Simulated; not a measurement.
# Br7Sb6, PBE: a self-consistent calculation at fixed positions

Program: an electronic-structure code (development build), plane waves with its own PAW datasets. The cell is a slab in vacuum. It was generated, and needn't be a real material.

## Input

Lengths are in Å, energies in eV and positions fractional. Keys for the starting density, mixing and convergence are left out.

```yaml
crystal:
  lattice:
    - [10.368527, 0.0, 0.0]
    - [-0.707125, -3.684244, 0.0]
    - [0.0, 0.0, 17.256398]
  atoms:
    - { symbol: Br, position: [0.748311, 0.472966, 0.146709] }
    - { symbol: Br, position: [0.089064, 0.676884, 0.098847] }
    - { symbol: Br, position: [0.35255, 0.280757, 0.205318] }
    - { symbol: Br, position: [0.489301, 0.875634, 0.035887] }
    - { symbol: Sb, position: [0.461682, 0.335686, 0.349749] }
    - { symbol: Sb, position: [0.061893, 0.152946, 0.436111] }
    - { symbol: Sb, position: [0.783996, 0.521879, 0.322341] }
    - { symbol: Sb, position: [0.715537, 0.969807, 0.463625] }
    - { symbol: Sb, position: [0.570389, 0.929476, 0.207293] }
    - { symbol: Sb, position: [0.280166, 0.190842, 0.04054] }
    - { symbol: Br, position: [0.252523, 0.751877, 0.395507] }
    - { symbol: Br, position: [0.516576, 0.376604, 0.526829] }
    - { symbol: Br, position: [0.992286, 0.102935, 0.271521] }
kpoints:
  mp_grid: { grid: [2, 5, 1], shift: [0.0, 0.0, 0.0] }
magnetization:
  spin_polarized: false
scf:
  occupations: { method: fermi_dirac }
  lower_state_search: "off"
hamiltonian:
  pseudopotentials: { kind: paw }
  xc: pbe
basis:
  ecutwfc: 420
```

## Result

- Free energy: -58388.8806 eV per cell, -4491.4524 eV per atom (its zero depends on the PAW datasets)
- Energy extrapolated to zero smearing: -58388.7523 eV per cell
- Valence electrons: 139
- k-points at the start of the run: 6
- Spin: not polarised

Electrons near each atom are the smooth valence density's integral over a sphere (radii in Å: Br 1.40, Sb 1.40). The spheres may overlap, only waves up to 11 Å⁻¹ are summed, and the values aren't ionic charges.

| Atom | Electrons |
|---|---|
| Br 1 | 6.07 |
| Br 2 | 6.02 |
| Br 3 | 6.10 |
| Br 4 | 6.05 |
| Sb 5 | 12.95 |
| Sb 6 | 12.85 |
| Sb 7 | 12.90 |
| Sb 8 | 12.86 |
| Sb 9 | 12.91 |
| Sb 10 | 12.89 |
| Br 11 | 6.09 |
| Br 12 | 6.01 |
| Br 13 | 6.02 |

Long-wave Fourier components of the smooth valence density, as its integral over the cell times exp(-iG·r), in electrons:

| h k l | d, Å | Re | Im |
|---|---|---|---|
| 0 0 1 | 17.256 | -19.6 | -79.2 |
| 1 0 0 | 10.183 | -21.1 | 3.11 |
| 1 0 1 | 8.770 | 1.86 | -9.07 |
| 1 0 -1 | 8.770 | -12.7 | -31.7 |
| 0 0 2 | 8.628 | 11.5 | 13.9 |
| 1 0 2 | 6.583 | -2.58 | -6.97 |
| 1 0 -2 | 6.583 | 11.3 | -22.8 |
| 0 0 3 | 5.752 | 3.13 | -25.3 |
| 2 0 0 | 5.091 | -0.32 | -7.30 |
| 1 0 3 | 5.008 | -15.9 | -25.5 |
| 1 0 -3 | 5.008 | 14.1 | -2.94 |
| 2 0 1 | 4.883 | -6.25 | 5.63 |
| 2 0 -1 | 4.883 | -5.13 | 10.2 |
| 2 0 2 | 4.385 | -15.1 | -8.08 |

This state isn't known to be the ground state.
